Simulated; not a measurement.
# Bi2Cd2I2Se4, PBE: a self-consistent calculation at fixed positions

Program: an electronic-structure code (development build), plane waves with its own PAW datasets. The cell is strained, with displaced atoms. It was generated, and needn't be a real material.

## Input

Lengths are in Å, energies in eV and positions fractional. Keys for the starting density, mixing and convergence are left out.

```yaml
crystal:
  lattice:
    - [0.013228, 4.089569, -0.013722]
    - [6.672375, -2.023235, -0.011445]
    - [0.180418, 0.033856, -9.926319]
  atoms:
    - { symbol: Bi, position: [0.289693, 0.551068, 0.292648] }
    - { symbol: Bi, position: [0.735482, 0.448475, 0.71591] }
    - { symbol: Cd, position: [0.023731, 0.979057, 0.510842] }
    - { symbol: Cd, position: [0.98762, 0.017003, 0.011015] }
    - { symbol: I, position: [0.3316, 0.717466, 0.926404] }
    - { symbol: I, position: [0.601979, 0.317352, 0.065228] }
    - { symbol: Se, position: [0.955328, 0.823988, 0.27989] }
    - { symbol: Se, position: [0.099136, 0.08564, 0.752989] }
    - { symbol: Se, position: [0.409792, 0.708388, 0.536256] }
    - { symbol: Se, position: [0.564009, 0.225676, 0.434181] }
kpoints:
  mp_grid: { grid: [5, 3, 2], shift: [0.5, 0.5, 0.5] }
magnetization:
  spin_polarized: false
scf:
  occupations: { method: cold, width: 0.013 }
  lower_state_search: "off"
hamiltonian:
  pseudopotentials: { kind: paw }
  xc: pbe
basis:
  ecutwfc: 420
```

## Result

- Free energy: -78206.1708 eV per cell, -7820.6171 eV per atom (its zero depends on the PAW datasets)
- Energy extrapolated to zero smearing: -78206.1708 eV per cell
- Valence electrons: 168
- k-points at the start of the run: 15
- Spin: not polarised

Electrons near each atom are the smooth valence density's integral over a sphere (radii in Å: Bi 1.40, Cd 1.40, I 1.40, Se 1.40). The spheres may overlap, only waves up to 11 Å⁻¹ are summed, and the values aren't ionic charges.

| Atom | Electrons |
|---|---|
| Bi 1 | 12.74 |
| Bi 2 | 12.53 |
| Cd 3 | 18.94 |
| Cd 4 | 18.68 |
| I 5 | 15.11 |
| I 6 | 15.14 |
| Se 7 | 15.10 |
| Se 8 | 14.99 |
| Se 9 | 15.04 |
| Se 10 | 14.98 |

Long-wave Fourier components of the smooth valence density, as its integral over the cell times exp(-iG·r), in electrons:

| h k l | d, Å | Re | Im |
|---|---|---|---|
| 0 0 1 | 9.926 | -9.17 | -1.50 |
| 0 1 0 | 6.678 | 20.2 | 6.59 |
| 0 1 1 | 5.595 | 4.67 | -1.52 |
| 0 1 -1 | 5.488 | -8.44 | -11.8 |
| 0 0 2 | 4.963 | 26.3 | 7.02 |
| 0 1 2 | 4.024 | 14.6 | 0.55 |
| 0 1 -2 | 3.944 | 34.5 | -3.27 |
| 1 0 0 | 3.917 | 11.7 | -9.90 |
| 1 -1 0 | 3.903 | 25.9 | -14.1 |
| 1 0 1 | 3.659 | 8.98 | 5.44 |
| 1 -1 1 | 3.633 | -5.38 | 3.87 |
| 1 -1 -1 | 3.632 | 3.05 | 1.29 |
| 1 0 -1 | 3.628 | 1.80 | -0.81 |
| 0 2 0 | 3.339 | 1.64 | -5.70 |

This state isn't known to be the ground state.
